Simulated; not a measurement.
# NaO3Ni2, a composed functional: a self-consistent calculation at fixed positions

Program: an electronic-structure code (development build), plane waves with its own PAW datasets. The cell is a known structure type with other elements put in, at an estimated volume. It was generated, and needn't be a real material.

## Input

Lengths are in Å, energies in eV and positions fractional. Keys for the starting density, mixing and convergence are left out.

```yaml
crystal:
  lattice:
    - [3.0436835, 0.0, 0.0]
    - [-1.52184175, 2.63590789, 0.0]
    - [0.0, 0.0, 7.76953393]
  atoms:
    - { symbol: Na, position: [0.0, 0.0, 0.5] }
    - { symbol: O, position: [0.33333, 0.66667, 0.665] }
    - { symbol: O, position: [0.66667, 0.33333, 0.335] }
    - { symbol: O, position: [0.0, 0.0, 0.0] }
    - { symbol: Ni, position: [0.33333, 0.66667, 0.1647], spin: 2.0 }
    - { symbol: Ni, position: [0.66667, 0.33333, 0.8353], spin: -2.0 }
kpoints:
  mp_grid: { grid: [7, 7, 3], shift: [0, 0, 0] }
magnetization:
  spin_polarized: true
scf:
  occupations: { method: fermi_dirac }
hamiltonian:
  pseudopotentials: { kind: paw }
  xc:
    exchange: hjs_pbesol
    correlation: pbesol
    exx: { coeff: 0.232, omega: 0.21 }
basis:
  ecutwfc: 420
```

## Result

- Free energy: -14789.1332 eV per cell, -2464.8555 eV per atom (its zero depends on the PAW datasets)
- Energy extrapolated to zero smearing: -14789.1159 eV per cell
- Valence electrons: 63
- k-points at the start of the run: 20
- Spin: collinear
- Total spin moment of the cell: about 0.0 μB

Electrons near each atom are the smooth valence density's integral over a sphere (radii in Å: Na 1.40, O 0.95, Ni 1.38). The spheres may overlap, only waves up to 11 Å⁻¹ are summed, and the values aren't ionic charges. The spin moments are the program's own, from other spheres that don't overlap.

| Atom | Electrons | Spin moment, μB |
|---|---|---|
| Na 1 | 8.96 | 0.00 |
| O 2 | 5.57 | 0.27 |
| O 3 | 5.57 | -0.29 |
| O 4 | 5.68 | 0.00 |
| Ni 5 | 17.23 | 1.63 |
| Ni 6 | 17.23 | -1.64 |

Long-wave Fourier components of the smooth valence density, as its integral over the cell times exp(-iG·r), in electrons:

| h k l | d, Å | Re | Im |
|---|---|---|---|
| 0 0 1 | 7.769 | 8.78 | 0.01 |
| 0 0 2 | 3.885 | -6.64 | -0.01 |
| 1 0 0 | 2.636 | -6.26 | -0.04 |
| 1 -1 0 | 2.636 | -6.26 | 0.04 |
| 0 1 0 | 2.636 | -6.26 | -0.08 |
| 0 0 3 | 2.590 | -19.3 | 0.00 |
| 0 1 1 | 2.496 | 5.86 | 0.09 |
| 0 1 -1 | 2.496 | -18.9 | 0.01 |
| 1 0 1 | 2.496 | -18.9 | 0.00 |
| 1 0 -1 | 2.496 | 5.86 | 0.05 |
| 1 -1 1 | 2.496 | 5.86 | -0.05 |
| 1 -1 -1 | 2.496 | -18.9 | 0.00 |
| 1 0 2 | 2.181 | -6.11 | 0.04 |
| 1 0 -2 | 2.181 | 38.0 | 0.00 |

This state isn't known to be the ground state.
